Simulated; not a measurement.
# Ni2O2, PBE: a self-consistent calculation at fixed positions

Program: an electronic-structure code (development build), plane waves with its own PAW datasets. The cell is a crystal's, with a point defect. It was generated, and needn't be a real material.

## Input

Lengths are in Å, energies in eV and positions fractional. Keys for the starting density, mixing and convergence are left out.

```yaml
crystal:
  lattice:
    - [-2.14236, -0.032654, 2.069018]
    - [2.213239, 0.018429, 2.139897]
    - [0.051083, 4.105521, -0.014225]
  atoms:
    - { symbol: Ni, position: [0.948773, 0.972678, 0.980855] }
    - { symbol: O, position: [0.494244, 0.455519, 0.48845] }
    - { symbol: Ni, position: [0.070029, 0.998244, 0.504662] }
    - { symbol: O, position: [0.483897, 0.434431, 0.997545] }
kpoints:
  mp_grid: { grid: [6, 6, 5], shift: [0.0, 0.5, 0.5] }
magnetization:
  spin_polarized: false
scf:
  occupations: { method: fermi_dirac }
  lower_state_search: "off"
hamiltonian:
  pseudopotentials: { kind: paw }
  xc: pbe
basis:
  ecutwfc: 420
```

## Result

- Free energy: -12807.5523 eV per cell, -3201.8881 eV per atom (its zero depends on the PAW datasets)
- Energy extrapolated to zero smearing: -12807.4777 eV per cell
- Valence electrons: 48
- k-points at the start of the run: 90
- Spin: not polarised

Electrons near each atom are the smooth valence density's integral over a sphere (radii in Å: Ni 1.38, O 0.95). The spheres may overlap, only waves up to 11 Å⁻¹ are summed, and the values aren't ionic charges.

| Atom | Electrons |
|---|---|
| Ni 1 | 18.06 |
| O 2 | 5.50 |
| Ni 3 | 18.20 |
| O 4 | 5.49 |

Long-wave Fourier components of the smooth valence density, as its integral over the cell times exp(-iG·r), in electrons:

| h k l | d, Å | Re | Im |
|---|---|---|---|
| 0 0 1 | 4.105 | -0.09 | 2.00 |
| 0 1 0 | 3.077 | 18.9 | -0.52 |
| 1 0 0 | 2.976 | 16.4 | -2.08 |
| 0 1 1 | 2.476 | -0.40 | 3.49 |
| 0 1 -1 | 2.448 | 0.20 | -0.55 |
| 1 0 -1 | 2.435 | 0.78 | 6.80 |
| 1 0 1 | 2.385 | 0.16 | 10.5 |
| 1 -1 0 | 2.176 | 27.5 | -4.99 |
| 1 1 0 | 2.104 | 25.4 | 3.11 |
| 0 0 2 | 2.052 | 27.2 | 2.46 |
| 1 -1 -1 | 1.942 | 0.90 | 4.47 |
| 1 -1 1 | 1.904 | 0.71 | 7.04 |
| 1 1 -1 | 1.878 | -0.16 | 8.15 |
| 1 1 1 | 1.866 | -0.96 | 10.5 |

This state isn't known to be the ground state.
